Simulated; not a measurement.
# CoO4SnF2, r2SCAN +U: a self-consistent calculation at fixed positions

Program: an electronic-structure code (development build), plane waves with its own PAW datasets. The cell is a known structure type with other elements put in, at an estimated volume. It was generated, and needn't be a real material.

## Input

Lengths are in Å, energies in eV and positions fractional. Keys for the starting density, mixing and convergence are left out.

```yaml
crystal:
  lattice:
    - [0.0, 4.652625, 0.0]
    - [4.652625, 0.0, 0.0]
    - [2.326313, 2.326313, -4.64417]
  atoms:
    - { symbol: Co, position: [0.0, 0.0, 0.0], spin: 3.0 }
    - { symbol: O, position: [0.3702, 0.3702, 0.7384] }
    - { symbol: O, position: [0.6298, 0.1086, 0.2616] }
    - { symbol: O, position: [0.8914, 0.8914, 0.7384] }
    - { symbol: O, position: [0.1086, 0.6298, 0.2616] }
    - { symbol: Sn, position: [0.5, 0.5, 0.0] }
    - { symbol: F, position: [0.75, 0.25, 0.5] }
    - { symbol: F, position: [0.25, 0.75, 0.5] }
kpoints:
  mp_grid: { grid: [4, 4, 4], shift: [0.0, 0.0, 0.5] }
magnetization:
  spin_polarized: true
scf:
  occupations: { method: fermi_dirac }
hamiltonian:
  pseudopotentials: { kind: paw }
  xc: r2scan
  hubbard:
    projectors: all-electron-ortho-atomic
    sites:
      - { species: Co, l: d, u_eff: 6.76 }
      - { species: O, l: p, u_eff: 0.0 }
    v: [{ species: [Co, O], l: [d, p], v: 1.24, r_cut: 2.387 }]
basis:
  ecutwfc: 500
```

## Result

- Free energy: -15047.2090 eV per cell, -1880.9011 eV per atom (its zero depends on the PAW datasets)
- Energy extrapolated to zero smearing: -15047.1678 eV per cell
- Valence electrons: 69
- k-points at the start of the run: 32 (the crystal's symmetry wasn't imposed)
- Spin: collinear
- Total spin moment of the cell: about -1.0 μB

Electrons near each atom are the smooth valence density's integral over a sphere (radii in Å: Co 1.39, O 0.95, Sn 1.40, F 0.96). The spheres may overlap, only waves up to 11 Å⁻¹ are summed, and the values aren't ionic charges. The spin moments are the program's own, from other spheres that don't overlap.

| Atom | Electrons | Spin moment, μB |
|---|---|---|
| Co 1 | 16.54 | 2.49 |
| O 2 | 5.49 | -0.57 |
| O 3 | 5.49 | -0.57 |
| O 4 | 5.49 | -0.57 |
| O 5 | 5.49 | -0.57 |
| Sn 6 | 12.26 | 0.02 |
| F 7 | 6.50 | -0.74 |
| F 8 | 6.50 | -0.74 |

Long-wave Fourier components of the smooth valence density, as its integral over the cell times exp(-iG·r), in electrons:

| h k l | d, Å | Re | Im |
|---|---|---|---|
| 0 0 1 | 4.644 | 10.9 | 0.00 |
| 0 1 1 | 4.160 | 5.06 | 0.00 |
| 1 0 1 | 4.160 | 5.06 | 0.00 |
| 0 1 0 | 4.160 | 5.06 | 0.00 |
| 1 0 0 | 4.160 | 5.06 | 0.00 |
| 1 -1 0 | 3.290 | 10.4 | 0.00 |
| 1 1 1 | 3.290 | 10.4 | 0.00 |
| 1 1 2 | 2.685 | 29.1 | -16.2 |
| 1 -1 1 | 2.685 | 29.1 | 16.2 |
| 1 -1 -1 | 2.685 | 29.1 | -16.2 |
| 1 1 0 | 2.685 | 29.1 | 16.2 |
| 0 1 2 | 2.578 | 3.61 | 0.00 |
| 1 0 2 | 2.578 | 3.61 | 0.00 |
| 0 1 -1 | 2.578 | 3.61 | 0.00 |

This state isn't known to be the ground state.
